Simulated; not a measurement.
# TlSc2AsI3, PBE: a self-consistent calculation at fixed positions

Program: an electronic-structure code (development build), plane waves with its own PAW datasets. The cell is a crystal's, with a point defect. It was generated, and needn't be a real material.

## Input

Lengths are in Å, energies in eV and positions fractional. Keys for the starting density, mixing and convergence are left out.

```yaml
crystal:
  lattice:
    - [6.179495, -0.012533, 0.004791]
    - [-0.012533, 6.178436, -0.004483]
    - [0.004791, -0.004483, 6.163044]
  atoms:
    - { symbol: Tl, position: [0.9903, 0.994064, 0.993678] }
    - { symbol: Sc, position: [0.994096, 0.501238, 0.491946] }
    - { symbol: Sc, position: [0.479707, 0.008895, 0.49538] }
    - { symbol: As, position: [0.265325, 0.259194, 0.229621] }
    - { symbol: I, position: [0.295252, 0.75626, 0.784721] }
    - { symbol: I, position: [0.712414, 0.747015, 0.207196] }
    - { symbol: I, position: [0.723972, 0.261086, 0.761704] }
kpoints:
  mp_grid: { grid: [3, 3, 3], shift: [0.5, 0.5, 0.0] }
magnetization:
  spin_polarized: false
scf:
  occupations: { method: fermi_dirac }
  lower_state_search: "off"
hamiltonian:
  pseudopotentials: { kind: paw }
  xc: pbe
basis:
  ecutwfc: 420
```

## Result

- Free energy: -43111.6695 eV per cell, -6158.8099 eV per atom (its zero depends on the PAW datasets)
- Energy extrapolated to zero smearing: -43111.5693 eV per cell
- Valence electrons: 101
- k-points at the start of the run: 14
- Spin: not polarised

Electrons near each atom are the smooth valence density's integral over a sphere (radii in Å: Tl 1.40, Sc 1.40, As 1.40, I 1.40). The spheres may overlap, only waves up to 11 Å⁻¹ are summed, and the values aren't ionic charges.

| Atom | Electrons |
|---|---|
| Tl 1 | 11.55 |
| Sc 2 | 9.43 |
| Sc 3 | 9.66 |
| As 4 | 14.01 |
| I 5 | 15.23 |
| I 6 | 15.22 |
| I 7 | 15.23 |

Long-wave Fourier components of the smooth valence density, as its integral over the cell times exp(-iG·r), in electrons:

| h k l | d, Å | Re | Im |
|---|---|---|---|
| 1 0 0 | 6.179 | -0.39 | 0.95 |
| 0 1 0 | 6.178 | 9.41 | 1.07 |
| 0 0 1 | 6.163 | 2.26 | 1.03 |
| 1 -1 0 | 4.378 | -6.74 | 0.90 |
| 1 0 1 | 4.367 | 6.78 | -0.03 |
| 0 1 -1 | 4.367 | 8.72 | 3.41 |
| 1 0 -1 | 4.360 | 8.15 | 2.75 |
| 1 1 0 | 4.360 | -6.26 | -4.25 |
| 0 1 1 | 4.360 | 9.68 | 5.62 |
| 1 -1 1 | 3.573 | 25.3 | -40.5 |
| 1 -1 -1 | 3.566 | 21.6 | 46.1 |
| 1 1 1 | 3.560 | 22.6 | 45.2 |
| 1 1 -1 | 3.559 | 19.8 | -44.5 |
| 2 0 0 | 3.090 | -18.0 | 2.50 |

This state isn't known to be the ground state.
